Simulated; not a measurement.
# In3Ce, PBE: a self-consistent calculation at fixed positions

Program: an electronic-structure code (development build), plane waves with its own PAW datasets. The cell is a crystal's, with a point defect. It was generated, and needn't be a real material.

## Input

Lengths are in Å, energies in eV and positions fractional. Keys for the starting density, mixing and convergence are left out.

```yaml
crystal:
  lattice:
    - [4.598612, -0.004024, 0.012399]
    - [-0.004024, 4.560438, 0.006688]
    - [0.012399, 0.006688, 4.618116]
  atoms:
    - { symbol: In, position: [0.008893, 0.993304, 0.006923] }
    - { symbol: Ce, position: [0.989969, 0.504666, 0.496717] }
    - { symbol: In, position: [0.493455, 0.98894, 0.508578] }
    - { symbol: In, position: [0.491719, 0.502645, 0.009068] }
kpoints:
  mp_grid: { grid: [4, 4, 4], shift: [0.0, 0.0, 0.0] }
magnetization:
  spin_polarized: false
scf:
  occupations: { method: fermi_dirac }
  lower_state_search: "off"
hamiltonian:
  pseudopotentials: { kind: paw }
  xc: pbe
basis:
  ecutwfc: 420
```

## Result

- Free energy: -23370.7456 eV per cell, -5842.6864 eV per atom (its zero depends on the PAW datasets)
- Energy extrapolated to zero smearing: -23370.6243 eV per cell
- Valence electrons: 51
- k-points at the start of the run: 36
- Spin: not polarised

Electrons near each atom are the smooth valence density's integral over a sphere (radii in Å: In 1.40, Ce 1.40). The spheres may overlap, only waves up to 11 Å⁻¹ are summed, and the values aren't ionic charges.

| Atom | Electrons |
|---|---|
| In 1 | 11.53 |
| Ce 2 | 9.42 |
| In 3 | 11.53 |
| In 4 | 11.52 |

Long-wave Fourier components of the smooth valence density, as its integral over the cell times exp(-iG·r), in electrons:

| h k l | d, Å | Re | Im |
|---|---|---|---|
| 0 0 1 | 4.618 | 2.27 | -0.64 |
| 1 0 0 | 4.599 | -2.30 | -1.00 |
| 0 1 0 | 4.560 | 2.28 | 1.51 |
| 1 0 1 | 3.267 | 2.95 | -1.31 |
| 1 0 -1 | 3.250 | 3.00 | -0.42 |
| 0 1 1 | 3.250 | -2.96 | 0.41 |
| 1 -1 0 | 3.241 | 2.95 | -0.48 |
| 0 1 -1 | 3.240 | -2.96 | -0.90 |
| 1 1 0 | 3.235 | 3.04 | -0.88 |
| 1 1 1 | 2.657 | 23.6 | 0.04 |
| 1 -1 1 | 2.655 | 23.5 | -1.02 |
| 1 -1 -1 | 2.651 | 23.5 | 0.90 |
| 1 1 -1 | 2.642 | 23.4 | 1.95 |
| 0 0 2 | 2.309 | 19.6 | -1.66 |

This state isn't known to be the ground state.
